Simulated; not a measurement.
# PrPd, LDA: a self-consistent calculation at fixed positions

Program: an electronic-structure code (development build), plane waves with its own PAW datasets. The cell is a known structure type with other elements put in, then strained and with its atoms displaced. It was generated, and needn't be a real material.

## Input

Lengths are in Å, energies in eV and positions fractional. Keys for the starting density, mixing and convergence are left out.

```yaml
crystal:
  lattice:
    - [3.547394, 0.007121, 0.003854]
    - [0.007121, 3.539143, -0.003701]
    - [0.003854, -0.003701, 3.554481]
  atoms:
    - { symbol: Pr, position: [0.992428, 0.026229, 0.997906] }
    - { symbol: Pd, position: [0.497439, 0.498371, 0.524198] }
kpoints:
  mp_grid: { grid: [5, 5, 5], shift: [0.0, 0.0, 0.0] }
magnetization:
  spin_polarized: false
scf:
  occupations: { method: cold, width: 0.0295 }
  lower_state_search: "off"
hamiltonian:
  pseudopotentials: { kind: paw }
  xc: lda
basis:
  ecutwfc: 420
```

## Result

- Free energy: -13597.2444 eV per cell, -6798.6222 eV per atom (its zero depends on the PAW datasets)
- Energy extrapolated to zero smearing: -13597.2426 eV per cell
- Valence electrons: 31
- k-points at the start of the run: 63
- Spin: not polarised

Electrons near each atom are the smooth valence density's integral over a sphere (radii in Å: Pr 1.40, Pd 1.40). The spheres may overlap, only waves up to 11 Å⁻¹ are summed, and the values aren't ionic charges.

| Atom | Electrons |
|---|---|
| Pr 1 | 10.48 |
| Pd 2 | 17.31 |

Long-wave Fourier components of the smooth valence density, as the integral over the cell of the density times exp(-iG·r), in electrons:

| h k l | d, Å | Re | Im |
|---|---|---|---|
| 0 0 1 | 3.554 | -6.07 | 2.10 |
| 1 0 0 | 3.547 | -6.23 | 0.12 |
| 0 1 0 | 3.539 | -6.31 | -1.28 |
| 1 0 1 | 2.514 | 13.9 | -1.09 |
| 0 1 -1 | 2.511 | 13.8 | 0.86 |
| 1 1 0 | 2.510 | 14.0 | -0.23 |
| 1 0 -1 | 2.508 | 13.8 | 1.79 |
| 0 1 1 | 2.505 | 13.8 | -2.02 |
| 1 -1 0 | 2.500 | 13.8 | 0.93 |
| 1 1 1 | 2.051 | -4.86 | 0.67 |
| 1 1 -1 | 2.050 | -4.81 | -1.70 |
| 1 -1 1 | 2.048 | -4.89 | 1.70 |
| 1 -1 -1 | 2.042 | -4.85 | -0.66 |
| 0 0 2 | 1.777 | 7.29 | -1.77 |

This state isn't known to be the ground state. Spin polarisation was switched off, and a magnetic state may lie much lower.
